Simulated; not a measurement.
# C4Li3Lu, PBE: a self-consistent calculation at fixed positions

Program: an electronic-structure code (development build), plane waves with its own PAW datasets. The cell is a crystal's, with a point defect. It was generated, and needn't be a real material.

## Input

Lengths are in Å, energies in eV and positions fractional. Keys for the starting density, mixing and convergence are left out.

```yaml
crystal:
  lattice:
    - [1.856478, 2.554349, 2.848025]
    - [3.837458, -5.131568, -0.063336]
    - [1.904635, 2.519508, -2.849415]
  atoms:
    - { symbol: C, position: [0.561016, 0.432303, 0.561516] }
    - { symbol: C, position: [0.067899, 0.937544, 0.064411] }
    - { symbol: C, position: [0.945275, 0.064516, 0.932967] }
    - { symbol: C, position: [0.44013, 0.569954, 0.432996] }
    - { symbol: Li, position: [0.986326, 0.252908, 0.519263] }
    - { symbol: Li, position: [0.484194, 0.748373, 0.014996] }
    - { symbol: Li, position: [0.513777, 0.241602, 0.973136] }
    - { symbol: Lu, position: [0.023357, 0.745552, 0.481812] }
kpoints:
  mp_grid: { grid: [4, 3, 4], shift: [0.5, 0.5, 0.5] }
magnetization:
  spin_polarized: false
scf:
  occupations: { method: fermi_dirac }
  lower_state_search: "off"
hamiltonian:
  pseudopotentials: { kind: paw }
  xc: pbe
basis:
  ecutwfc: 420
```

## Result

- Free energy: -16349.4783 eV per cell, -2043.6848 eV per atom (its zero depends on the PAW datasets)
- Energy extrapolated to zero smearing: -16349.4409 eV per cell
- Valence electrons: 50
- k-points at the start of the run: 24
- Spin: not polarised

Electrons near each atom are the smooth valence density's integral over a sphere (radii in Å: C 1.06, Li 1.40, Lu 1.40). The spheres may overlap, only waves up to 11 Å⁻¹ are summed, and the values aren't ionic charges.

| Atom | Electrons |
|---|---|
| C 1 | 4.02 |
| C 2 | 4.23 |
| C 3 | 4.12 |
| C 4 | 4.16 |
| Li 5 | 2.75 |
| Li 6 | 2.87 |
| Li 7 | 2.71 |
| Lu 8 | 23.07 |

Long-wave Fourier components of the smooth valence density, as its integral over the cell times exp(-iG·r), in electrons:

| h k l | d, Å | Re | Im |
|---|---|---|---|
| 0 1 0 | 6.138 | -0.48 | 19.8 |
| 0 0 1 | 4.161 | -17.8 | -1.89 |
| 1 0 0 | 4.135 | 17.6 | -2.96 |
| 1 -1 0 | 3.823 | 4.01 | -17.1 |
| 0 1 -1 | 3.778 | 5.41 | -17.3 |
| 0 1 1 | 3.185 | 13.6 | -15.6 |
| 1 1 0 | 3.136 | 12.5 | 15.3 |
| 1 -1 1 | 3.087 | 1.19 | 15.4 |
| 0 2 0 | 3.069 | -16.6 | -1.23 |
| 1 0 1 | 3.025 | -16.3 | 0.41 |
| 1 0 -1 | 2.848 | -12.3 | 3.74 |
| 1 -2 0 | 2.759 | -14.0 | 2.70 |
| 0 2 -1 | 2.717 | 14.7 | -0.76 |
| 1 -1 -1 | 2.604 | 4.07 | 13.3 |

This state isn't known to be the ground state.
